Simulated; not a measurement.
# Ni6Hg2PtMn3, PBE: a self-consistent calculation at fixed positions

Program: an electronic-structure code (development build), plane waves with its own PAW datasets. The cell is a stack of two films. It was generated, and needn't be a real material.

## Input

Lengths are in Å, energies in eV and positions fractional. Keys for the starting density, mixing and convergence are left out.

```yaml
crystal:
  lattice:
    - [3.727792, -0.003155, 0.0248]
    - [0.003164, -3.648258, -0.039506]
    - [0.075869, 0.120542, 11.47273]
  atoms:
    - { symbol: Ni, position: [0.019995, 0.459825, 0.224487] }
    - { symbol: Ni, position: [0.04301, 0.459436, 0.545911] }
    - { symbol: Ni, position: [0.536983, 0.46934, 0.080958] }
    - { symbol: Ni, position: [0.517048, 0.489558, 0.38882] }
    - { symbol: Hg, position: [0.002469, 0.979809, 0.083708] }
    - { symbol: Hg, position: [0.024405, 0.980732, 0.38813] }
    - { symbol: Ni, position: [0.534307, 0.982071, 0.234437] }
    - { symbol: Ni, position: [0.543875, 3.5e-05, 0.544101] }
    - { symbol: Pt, position: [0.034108, 0.603445, 0.90379] }
    - { symbol: Mn, position: [0.55688, 0.081012, 0.904079] }
    - { symbol: Mn, position: [0.566257, 0.606287, 0.726398] }
    - { symbol: Mn, position: [0.04848, 0.095061, 0.737648] }
kpoints:
  mp_grid: { grid: [5, 5, 2], shift: [0.0, 0.5, 0.5] }
magnetization:
  spin_polarized: false
scf:
  occupations: { method: fermi_dirac }
  lower_state_search: "off"
hamiltonian:
  pseudopotentials: { kind: paw }
  xc: pbe
basis:
  ecutwfc: 420
```

## Result

- Free energy: -86879.8602 eV per cell, -7239.9883 eV per atom (its zero depends on the PAW datasets)
- Energy extrapolated to zero smearing: -86879.5222 eV per cell
- Valence electrons: 211
- k-points at the start of the run: 25
- Spin: not polarised

Electrons near each atom are the smooth valence density's integral over a sphere (radii in Å: Ni 1.38, Hg 1.40, Pt 1.40, Mn 1.40). The spheres may overlap, only waves up to 11 Å⁻¹ are summed, and the values aren't ionic charges.

| Atom | Electrons |
|---|---|
| Ni 1 | 18.05 |
| Ni 2 | 17.70 |
| Ni 3 | 17.91 |
| Ni 4 | 17.86 |
| Hg 5 | 19.24 |
| Hg 6 | 19.13 |
| Ni 7 | 17.98 |
| Ni 8 | 17.68 |
| Pt 9 | 17.23 |
| Mn 10 | 14.72 |
| Mn 11 | 14.44 |
| Mn 12 | 14.52 |

Long-wave Fourier components of the smooth valence density, as its integral over the cell times exp(-iG·r), in electrons:

| h k l | d, Å | Re | Im |
|---|---|---|---|
| 0 0 1 | 11.470 | -2.46 | -20.1 |
| 0 0 2 | 5.735 | 3.19 | -0.84 |
| 0 0 3 | 3.823 | -13.7 | -3.16 |
| 1 0 0 | 3.728 | 1.86 | 6.59 |
| 0 1 0 | 3.648 | 0.56 | -3.36 |
| 1 0 1 | 3.559 | 3.65 | 5.47 |
| 1 0 -1 | 3.531 | 2.53 | 2.18 |
| 0 1 -1 | 3.498 | 2.01 | 2.17 |
| 0 1 1 | 3.455 | -3.17 | 3.19 |
| 1 0 2 | 3.144 | 1.27 | -0.61 |
| 0 1 -2 | 3.108 | 2.78 | -3.97 |
| 1 0 -2 | 3.107 | -3.86 | 0.38 |
| 0 1 2 | 3.049 | -6.56 | 0.98 |
| 0 0 4 | 2.868 | 1.07 | -2.60 |

This state isn't known to be the ground state.
